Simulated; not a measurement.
# TiO3Y, ωPBEh: a self-consistent calculation at fixed positions

Program: an electronic-structure code (development build), plane waves with its own PAW datasets. The cell is a known structure type with other elements put in, at an estimated volume. It was generated, and needn't be a real material.

## Input

Lengths are in Å, energies in eV and positions fractional. Keys for the starting density, mixing and convergence are left out.

```yaml
crystal:
  lattice:
    - [3.81208465, 0.0, 0.0]
    - [0.0, 3.81208465, 0.0]
    - [0.0, 0.0, 3.81208465]
  atoms:
    - { symbol: Ti, position: [0.5, 0.5, 0.5], spin: 1.0 }
    - { symbol: O, position: [0.5, 0.5, 0.0] }
    - { symbol: O, position: [0.0, 0.5, 0.5] }
    - { symbol: O, position: [0.5, 0.0, 0.5] }
    - { symbol: "Y", position: [0.0, 0.0, 0.0] }
kpoints:
  mp_grid: { grid: [3, 3, 3], shift: [0, 0, 0] }
magnetization:
  spin_polarized: true
scf:
  occupations: { method: fermi_dirac }
hamiltonian:
  pseudopotentials: { kind: paw }
  xc: wpbeh
basis:
  ecutwfc: 420
```

## Result

The hybrid ran on the mesh above. Its free energy and density were then corrected to a 5×5×5 mesh, by adding the change that a PBE run showed between the two meshes.

- Free energy: -8060.1403 eV per cell, -1612.0281 eV per atom (its zero depends on the PAW datasets)
- Valence electrons: 41
- k-points at the start of the run: 4
- Spin: collinear, with every site's spin moment under 0.01 μB

Electrons near each atom are the smooth valence density's integral over a sphere (radii in Å: Ti 1.40, O 0.95, Y 1.40). The spheres may overlap, only waves up to 11 Å⁻¹ are summed, and the values aren't ionic charges.

| Atom | Electrons |
|---|---|
| Ti 1 | 12.67 |
| O 2 | 5.83 |
| O 3 | 5.83 |
| O 4 | 5.83 |
| Y 5 | 8.65 |

Long-wave Fourier components of the smooth valence density, as the integral over the cell of the density times exp(-iG·r), in electrons:

| h k l | d, Å | Re | Im |
|---|---|---|---|
| 0 0 1 | 3.812 | -7.07 | 0.00 |
| 0 1 0 | 3.812 | -7.07 | 0.00 |
| 1 0 0 | 3.812 | -7.07 | 0.00 |
| 0 1 1 | 2.696 | 6.95 | 0.00 |
| 0 1 -1 | 2.696 | 6.95 | 0.00 |
| 1 0 1 | 2.696 | 6.95 | 0.00 |
| 1 0 -1 | 2.696 | 6.95 | 0.00 |
| 1 1 0 | 2.696 | 6.95 | 0.00 |
| 1 -1 0 | 2.696 | 6.95 | 0.00 |
| 1 1 1 | 2.201 | 8.40 | 0.00 |
| 1 1 -1 | 2.201 | 8.40 | 0.00 |
| 1 -1 1 | 2.201 | 8.40 | 0.00 |
| 1 -1 -1 | 2.201 | 8.40 | 0.00 |
| 0 0 2 | 1.906 | 15.6 | 0.00 |

This state isn't known to be the ground state. A hybrid can settle in a wrong state on a partly filled d or f shell, so these values are doubtful.
